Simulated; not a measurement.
# PdI2Cs2Br4, r2SCAN with spin-orbit coupling: a self-consistent calculation at fixed positions

Program: an electronic-structure code (development build), plane waves with its own PAW datasets. The cell is strained, with displaced atoms. It was generated, and needn't be a real material. It carries a charge of -2 e.

## Input

Lengths are in Å, energies in eV and positions fractional. Keys for the starting density, mixing and convergence are left out.

```yaml
crystal:
  lattice:
    - [-4.216528, 4.22441, 4.559892]
    - [4.211182, -4.236637, 4.566321]
    - [4.239969, 4.260078, -4.571317]
  atoms:
    - { symbol: Pd, position: [0.00351, 0.005008, 0.007915] }
    - { symbol: I, position: [0.349151, 0.353691, 0.003711] }
    - { symbol: I, position: [0.657816, 0.652452, 0.002677] }
    - { symbol: Cs, position: [0.752989, 0.249988, 0.505363] }
    - { symbol: Cs, position: [0.244313, 0.742751, 0.501322] }
    - { symbol: Br, position: [0.194017, 0.200878, 0.408033] }
    - { symbol: Br, position: [0.207566, 0.795109, 0.999745] }
    - { symbol: Br, position: [0.792513, 0.797324, 0.587736] }
    - { symbol: Br, position: [0.797943, 0.203427, 0.001758] }
kpoints:
  mp_grid: { grid: [3, 3, 3], shift: [0.0, 0.0, 0.0] }
magnetization:
  noncollinear: true
  spin_orbit: true
scf:
  occupations: { method: cold, width: 0.1461 }
hamiltonian:
  pseudopotentials: { kind: paw_fr }
  xc: r2scan
total_charge: -2
basis:
  ecutwfc: 500
```

## Result

- Free energy: -44512.3884 eV per cell, -4945.8209 eV per atom (its zero depends on the PAW datasets)
- Energy extrapolated to zero smearing: -44512.3804 eV per cell
- Valence electrons: 100
- k-points at the start of the run: 14
- Spin: spinor wavefunctions, with every site's spin moment under 0.01 μB

Electrons near each atom are the smooth valence density's integral over a sphere (radii in Å: Pd 1.40, I 1.40, Cs 1.40, Br 1.40). The spheres may overlap, only waves up to 11 Å⁻¹ are summed, and the values aren't ionic charges.

| Atom | Electrons |
|---|---|
| Pd 1 | 17.48 |
| I 2 | 15.19 |
| I 3 | 15.19 |
| Cs 4 | 6.71 |
| Cs 5 | 6.71 |
| Br 6 | 6.26 |
| Br 7 | 6.22 |
| Br 8 | 6.21 |
| Br 9 | 6.25 |

Long-wave Fourier components of the smooth valence density, as the integral over the cell of the density times exp(-iG·r), in electrons:

| h k l | d, Å | Re | Im |
|---|---|---|---|
| 0 1 -1 | 6.222 | 5.12 | 0.29 |
| 1 0 0 | 6.206 | 6.44 | 0.11 |
| 1 0 -1 | 6.204 | 5.28 | 0.51 |
| 0 1 0 | 6.197 | 4.99 | -0.14 |
| 0 0 1 | 6.004 | 34.3 | -1.29 |
| 1 -1 0 | 5.971 | 34.4 | 0.89 |
| 1 1 -1 | 4.563 | 14.6 | -0.17 |
| 1 -1 1 | 4.242 | 34.2 | -1.69 |
| 1 -1 -1 | 4.226 | 34.0 | 1.29 |
| 1 1 -2 | 3.638 | 14.4 | 1.05 |
| 1 1 0 | 3.628 | 14.9 | -0.53 |
| 0 2 -1 | 3.627 | 15.4 | 0.40 |
| 2 0 -1 | 3.624 | 13.9 | 1.34 |
| 0 1 -2 | 3.511 | -3.65 | 0.76 |

A later search on this cell and these settings reached a state 21 meV per atom lower, so the state above isn't the ground state.
